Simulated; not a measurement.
# LuP, PBE: a self-consistent calculation at fixed positions

Program: an electronic-structure code (development build), plane waves with its own PAW datasets. The cell is a crystal's, with a point defect. It was generated, and needn't be a real material.

## Input

Lengths are in Å, energies in eV and positions fractional. Keys for the starting density, mixing and convergence are left out.

```yaml
crystal:
  lattice:
    - [0.035408, 2.771871, 2.772334]
    - [2.818422, -0.031093, 2.838835]
    - [2.809818, 2.829768, -0.022489]
  atoms:
    - { symbol: Lu, position: [0.979407, 0.00854, 0.020192] }
    - { symbol: P, position: [0.502308, 0.499985, 0.478913] }
kpoints:
  mp_grid: { grid: [6, 6, 6], shift: [0.5, 0.5, 0.0] }
magnetization:
  spin_polarized: false
scf:
  occupations: { method: fermi_dirac }
  lower_state_search: "off"
hamiltonian:
  pseudopotentials: { kind: paw }
  xc: pbe
basis:
  ecutwfc: 420
```

## Result

- Free energy: -15491.1723 eV per cell, -7745.5861 eV per atom (its zero depends on the PAW datasets)
- Energy extrapolated to zero smearing: -15491.1699 eV per cell
- Valence electrons: 30
- k-points at the start of the run: 108
- Spin: not polarised

Electrons near each atom are the smooth valence density's integral over a sphere (radii in Å: Lu 1.40, P 1.39). The spheres may overlap, only waves up to 11 Å⁻¹ are summed, and the values aren't ionic charges.

| Atom | Electrons |
|---|---|
| Lu 1 | 22.83 |
| P 2 | 4.65 |

Long-wave Fourier components of the smooth valence density, as its integral over the cell times exp(-iG·r), in electrons:

| h k l | d, Å | Re | Im |
|---|---|---|---|
| 0 1 0 | 3.285 | 15.8 | -0.97 |
| 0 0 1 | 3.271 | 15.6 | -2.59 |
| 1 1 1 | 3.237 | 15.7 | -1.19 |
| 1 0 0 | 3.183 | 15.5 | 2.33 |
| 1 1 0 | 2.816 | 18.0 | 1.22 |
| 1 0 1 | 2.815 | 18.1 | 0.23 |
| 0 1 1 | 2.796 | 17.7 | -2.72 |
| 0 1 -1 | 2.023 | 13.0 | 0.88 |
| 1 2 1 | 2.000 | 12.8 | -1.27 |
| 1 1 2 | 1.994 | 12.6 | -2.14 |
| 1 -1 0 | 1.974 | 12.4 | 2.24 |
| 1 0 -1 | 1.968 | 12.2 | 3.09 |
| 2 1 1 | 1.960 | 12.5 | 0.99 |
| 1 2 0 | 1.718 | 10.6 | 0.22 |

This state isn't known to be the ground state.
